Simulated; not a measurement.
# ErS2Tl, PBEsol with spin-orbit coupling: a self-consistent calculation at fixed positions

Program: an electronic-structure code (development build), plane waves with its own PAW datasets. The cell is strained, with displaced atoms. It was generated, and needn't be a real material.

## Input

Lengths are in Å, energies in eV and positions fractional. Keys for the starting density, mixing and convergence are left out.

```yaml
crystal:
  lattice:
    - [1.934104, 3.433213, -0.031325]
    - [-1.97687, 3.457904, 0.047819]
    - [-0.135202, -2.279056, 7.472308]
  atoms:
    - { symbol: Er, position: [0.019746, 0.953409, 0.00465], spin: 3, spin_axis: [0.49081, 0.87123, -0.00795] }
    - { symbol: S, position: [0.237947, 0.361206, 0.841005] }
    - { symbol: S, position: [0.833304, 0.703248, 0.173761] }
    - { symbol: Tl, position: [0.481539, 0.49731, 0.492458] }
kpoints:
  mp_grid: { grid: [5, 5, 3], shift: [0.0, 0.0, 0.0] }
magnetization:
  noncollinear: true
  spin_orbit: true
scf:
  occupations: { method: gaussian, width: 0.0193 }
hamiltonian:
  pseudopotentials: { kind: paw_fr }
  xc: pbesol
basis:
  ecutwfc: 420
```

## Result

- Free energy: -25091.5298 eV per cell, -6272.8825 eV per atom (its zero depends on the PAW datasets)
- Energy extrapolated to zero smearing: -25091.5298 eV per cell
- Valence electrons: 47
- k-points at the start of the run: 75
- Spin: spinor wavefunctions
- Total spin moment of the cell: about (0.9, 0.7, -2.4) μB

Electrons near each atom are the smooth valence density's integral over a sphere (radii in Å: Er 1.40, S 1.32, Tl 1.40). The spheres may overlap, only waves up to 11 Å⁻¹ are summed, and the values aren't ionic charges. The spin moments are the program's own, under a smooth weight round each atom that overlaps its neighbours', so an atom can show some of a neighbour's spin and they needn't add up to the total.

| Atom | Electrons | Spin moment (x, y, z), μB |
|---|---|---|
| Er 1 | 20.35 | 0.86, 0.58, -2.18 |
| S 2 | 5.50 | 0.03, 0.02, -0.07 |
| S 3 | 5.49 | 0.03, 0.01, -0.06 |
| Tl 4 | 11.14 | 0.00, 0.00, 0.00 |

Long-wave Fourier components of the smooth valence density, as its integral over the cell times exp(-iG·r), in electrons:

| h k l | d, Å | Re | Im |
|---|---|---|---|
| 0 0 1 | 7.473 | 14.0 | -1.37 |
| 0 0 2 | 3.737 | 21.1 | 0.17 |
| 1 1 -1 | 3.403 | 5.51 | 3.24 |
| 0 1 0 | 3.398 | 4.03 | 5.02 |
| 1 0 0 | 3.328 | 9.50 | -3.18 |
| 1 1 0 | 3.297 | 17.1 | 6.15 |
| 1 0 -1 | 3.267 | 18.6 | -0.20 |
| 0 1 -1 | 3.236 | 15.9 | 5.58 |
| 0 1 1 | 2.968 | 23.2 | 3.48 |
| 1 1 -2 | 2.929 | 23.7 | 2.36 |
| 1 0 1 | 2.855 | 24.9 | -2.39 |
| 1 0 -2 | 2.743 | 2.96 | -0.44 |
| 1 1 1 | 2.738 | 4.71 | 2.21 |
| 0 1 -2 | 2.671 | 4.26 | 5.35 |

This state isn't known to be the ground state. An open f shell has many self-consistent states, and a run often ends in a higher one.
